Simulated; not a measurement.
# CuGe7O16, PBEsol +U: a self-consistent calculation at fixed positions

Program: an electronic-structure code (development build), plane waves with its own PAW datasets. The cell is a crystal's, with a point defect. It was generated, and needn't be a real material.

## Input

Lengths are in Å, energies in eV and positions fractional. Keys for the starting density, mixing and convergence are left out.

```yaml
crystal:
  lattice:
    - [4.35816873, 4.35816873, 0.0]
    - [-4.35816873, 4.35816873, 0.0]
    - [0.0, 0.0, 5.75278273]
  atoms:
    - { symbol: Cu, position: [0.0, 0.0, 0.0], spin: 2.0 }
    - { symbol: Ge, position: [0.0, 0.0, 0.5] }
    - { symbol: Ge, position: [0.5, 0.5, 0.0] }
    - { symbol: Ge, position: [0.5, 0.5, 0.5] }
    - { symbol: Ge, position: [0.5, 0.0, 0.25] }
    - { symbol: Ge, position: [0.5, 0.0, 0.75] }
    - { symbol: Ge, position: [0.0, 0.5, 0.25] }
    - { symbol: Ge, position: [0.0, 0.5, 0.75] }
    - { symbol: O, position: [0.32520097, 0.0, 0.0] }
    - { symbol: O, position: [0.304, 0.0, 0.5] }
    - { symbol: O, position: [0.804, 0.5, 0.0] }
    - { symbol: O, position: [0.804, 0.5, 0.5] }
    - { symbol: O, position: [0.67479903, 0.0, 0.0] }
    - { symbol: O, position: [0.696, 0.0, 0.5] }
    - { symbol: O, position: [0.196, 0.5, 0.0] }
    - { symbol: O, position: [0.196, 0.5, 0.5] }
    - { symbol: O, position: [0.5, 0.696, 0.25] }
    - { symbol: O, position: [0.5, 0.696, 0.75] }
    - { symbol: O, position: [0.0, 0.209635889, 0.267392715] }
    - { symbol: O, position: [0.0, 0.209635889, 0.732607285] }
    - { symbol: O, position: [0.5, 0.304, 0.25] }
    - { symbol: O, position: [0.5, 0.304, 0.75] }
    - { symbol: O, position: [0.0, 0.790364111, 0.267392715] }
    - { symbol: O, position: [0.0, 0.790364111, 0.732607285] }
kpoints:
  mp_grid: { grid: [3, 3, 3], shift: [0.0, 0.0, 0.5] }
magnetization:
  spin_polarized: true
scf:
  occupations: { method: fermi_dirac, width: 0.064 }
hamiltonian:
  pseudopotentials: { kind: paw }
  xc: pbesol
  hubbard:
    projectors: all-electron-ortho-atomic
    sites: [{ species: Cu, l: d, u_eff: 4.62 }]
basis:
  ecutwfc: 420
total_charge: -1
```

## Result

- Free energy: -45319.4963 eV per cell, -1888.3123 eV per atom (its zero depends on the PAW datasets)
- Energy extrapolated to zero smearing: -45319.4795 eV per cell
- Valence electrons: 214
- k-points at the start of the run: 8
- Spin: collinear

Electrons near each atom are the smooth valence density's integral over a sphere (radii in Å: Cu 1.40, Ge 1.40, O 0.95). The spheres may overlap, only waves up to 11 Å⁻¹ are summed, and the values aren't ionic charges. The spin moments are the program's own, from other spheres that don't overlap.

| Atom | Electrons | Spin moment, μB |
|---|---|---|
| Cu 1 | 19.15 | 0.67 |
| Ge 2 | 14.79 | 0.00 |
| Ge 3 | 14.67 | 0.00 |
| Ge 4 | 14.69 | 0.00 |
| Ge 5 | 15.04 | 0.00 |
| Ge 6 | 15.04 | 0.00 |
| Ge 7 | 15.04 | 0.00 |
| Ge 8 | 15.04 | 0.00 |
| O 9 | 5.84 | 0.07 |
| O 10 | 5.85 | 0.00 |
| O 11 | 5.85 | 0.00 |
| O 12 | 5.86 | 0.03 |
| O 13 | 5.84 | 0.07 |
| O 14 | 5.85 | 0.00 |
| O 15 | 5.85 | 0.00 |
| O 16 | 5.86 | 0.03 |
| O 17 | 5.85 | 0.00 |
| O 18 | 5.85 | 0.00 |
| O 19 | 5.82 | 0.11 |
| O 20 | 5.82 | 0.11 |
| O 21 | 5.85 | 0.00 |
| O 22 | 5.85 | 0.00 |
| O 23 | 5.82 | 0.11 |
| O 24 | 5.82 | 0.11 |

Eigenvalues of the Hubbard occupation matrices (spin up; spin down):

- Cu 1 3d: 0.94 0.99 1.00 1.00 1.00; 0.55 0.79 1.00 1.00 1.00

Long-wave Fourier components of the smooth valence density, as its integral over the cell times exp(-iG·r), in electrons:

| h k l | d, Å | Re | Im |
|---|---|---|---|
| 1 0 0 | 6.163 | 3.89 | 0.00 |
| 0 1 0 | 6.163 | 3.34 | 0.00 |
| 0 0 1 | 5.753 | 2.75 | 0.00 |
| 1 -1 0 | 4.358 | 2.15 | 0.00 |
| 1 1 0 | 4.358 | 2.15 | 0.00 |
| 1 0 1 | 4.205 | 1.60 | 0.00 |
| 1 0 -1 | 4.205 | 1.60 | 0.00 |
| 0 1 1 | 4.205 | 4.65 | 0.00 |
| 0 1 -1 | 4.205 | 4.65 | 0.00 |
| 1 1 1 | 3.474 | 3.35 | 0.00 |
| 1 1 -1 | 3.474 | 3.35 | 0.00 |
| 1 -1 1 | 3.474 | 3.35 | 0.00 |
| 1 -1 -1 | 3.474 | 3.35 | 0.00 |
| 2 0 0 | 3.082 | 91.3 | 0.00 |

This state isn't known to be the ground state.
